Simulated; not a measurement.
# Al12P11Si, r2SCAN: a self-consistent calculation at fixed positions

Program: an electronic-structure code (development build), plane waves with its own PAW datasets. The cell is a crystal's, with a point defect. It was generated, and needn't be a real material.

## Input

Lengths are in Å, energies in eV and positions fractional. Keys for the starting density, mixing and convergence are left out.

```yaml
crystal:
  lattice:
    - [0.0, 5.42076017, 5.42076017]
    - [5.42076017, 0.0, 5.42076017]
    - [8.13114025, 8.13114025, 0.0]
  atoms:
    - { symbol: Al, position: [0.0, 0.0, 0.0] }
    - { symbol: Al, position: [0.0, 0.0, 0.333333333] }
    - { symbol: Al, position: [0.0, 0.0, 0.666666667] }
    - { symbol: Al, position: [0.0, 0.5, 0.0] }
    - { symbol: Al, position: [0.0, 0.5, 0.333333333] }
    - { symbol: Al, position: [0.008888139, 0.497037287, 0.664691525] }
    - { symbol: Al, position: [0.5, 0.0, 0.0] }
    - { symbol: Al, position: [0.5, 0.0, 0.333333333] }
    - { symbol: Al, position: [0.497037287, 0.008888139, 0.664691525] }
    - { symbol: Al, position: [0.497037287, 0.497037287, 0.005925426] }
    - { symbol: Al, position: [0.5, 0.5, 0.333333333] }
    - { symbol: Al, position: [0.497037287, 0.497037287, 0.664691525] }
    - { symbol: P, position: [0.125, 0.125, 0.083333333] }
    - { symbol: P, position: [0.125, 0.125, 0.416666667] }
    - { symbol: P, position: [0.125, 0.125, 0.75] }
    - { symbol: P, position: [0.125, 0.625, 0.083333333] }
    - { symbol: P, position: [0.125, 0.625, 0.416666667] }
    - { symbol: P, position: [0.125, 0.625, 0.75] }
    - { symbol: P, position: [0.625, 0.125, 0.083333333] }
    - { symbol: P, position: [0.625, 0.125, 0.416666667] }
    - { symbol: P, position: [0.625, 0.125, 0.75] }
    - { symbol: P, position: [0.625, 0.625, 0.083333333] }
    - { symbol: P, position: [0.625, 0.625, 0.416666667] }
    - { symbol: Si, position: [0.625, 0.625, 0.75], spin: 1.0 }
kpoints:
  mp_grid: { grid: [3, 3, 2], shift: [0.5, 0.5, 0.5] }
magnetization:
  spin_polarized: true
scf:
  occupations: { method: fermi_dirac, width: 0.0156 }
hamiltonian:
  pseudopotentials: { kind: paw }
  xc: r2scan
basis:
  ecutwfc: 500
```

## Result

- Free energy: -15489.3771 eV per cell, -645.3907 eV per atom (its zero depends on the PAW datasets)
- Energy extrapolated to zero smearing: -15489.3755 eV per cell
- Valence electrons: 95
- k-points at the start of the run: 6
- Spin: collinear
- Total spin moment of the cell: about 0.6 μB

Electrons near each atom are the smooth valence density's integral over a sphere (radii in Å: Al 1.40, P 1.39, Si 1.40). The spheres may overlap, only waves up to 11 Å⁻¹ are summed, and the values aren't ionic charges. The spin moments are the program's own, from other spheres that don't overlap.

| Atom | Electrons | Spin moment, μB |
|---|---|---|
| Al 1 | 2.36 | 0.00 |
| Al 2 | 2.36 | 0.00 |
| Al 3 | 2.36 | 0.00 |
| Al 4 | 2.36 | 0.00 |
| Al 5 | 2.36 | 0.00 |
| Al 6 | 2.40 | 0.01 |
| Al 7 | 2.36 | 0.00 |
| Al 8 | 2.36 | 0.00 |
| Al 9 | 2.40 | 0.01 |
| Al 10 | 2.41 | 0.01 |
| Al 11 | 2.37 | 0.00 |
| Al 12 | 2.40 | 0.02 |
| P 13 | 4.84 | 0.00 |
| P 14 | 4.84 | 0.00 |
| P 15 | 4.83 | 0.01 |
| P 16 | 4.84 | 0.01 |
| P 17 | 4.84 | 0.01 |
| P 18 | 4.84 | 0.03 |
| P 19 | 4.84 | 0.01 |
| P 20 | 4.84 | 0.01 |
| P 21 | 4.84 | 0.03 |
| P 22 | 4.84 | 0.01 |
| P 23 | 4.84 | 0.01 |
| Si 24 | 3.53 | 0.10 |

Long-wave Fourier components of the smooth valence density, as its integral over the cell times exp(-iG·r), in electrons:

| h k l | d, Å | Re | Im |
|---|---|---|---|
| 0 0 1 | 9.389 | -0.08 | -1.10 |
| 1 1 1 | 6.639 | -1.07 | -0.11 |
| 0 1 0 | 6.259 | 0.58 | -0.84 |
| 1 0 0 | 6.259 | 0.58 | -0.84 |
| 1 0 1 | 6.259 | 0.81 | 0.77 |
| 0 1 1 | 6.259 | 0.81 | 0.77 |
| 1 1 0 | 5.421 | 0.01 | 1.11 |
| 1 1 2 | 5.421 | 0.15 | -1.02 |
| 0 0 2 | 4.694 | 1.00 | -0.18 |
| 0 1 -1 | 4.554 | -0.72 | -0.62 |
| 1 0 -1 | 4.554 | -0.72 | -0.62 |
| 0 1 2 | 4.554 | -0.74 | 0.75 |
| 1 0 2 | 4.554 | -0.74 | 0.75 |
| 1 -1 0 | 3.833 | -0.83 | 0.00 |

This state isn't known to be the ground state.
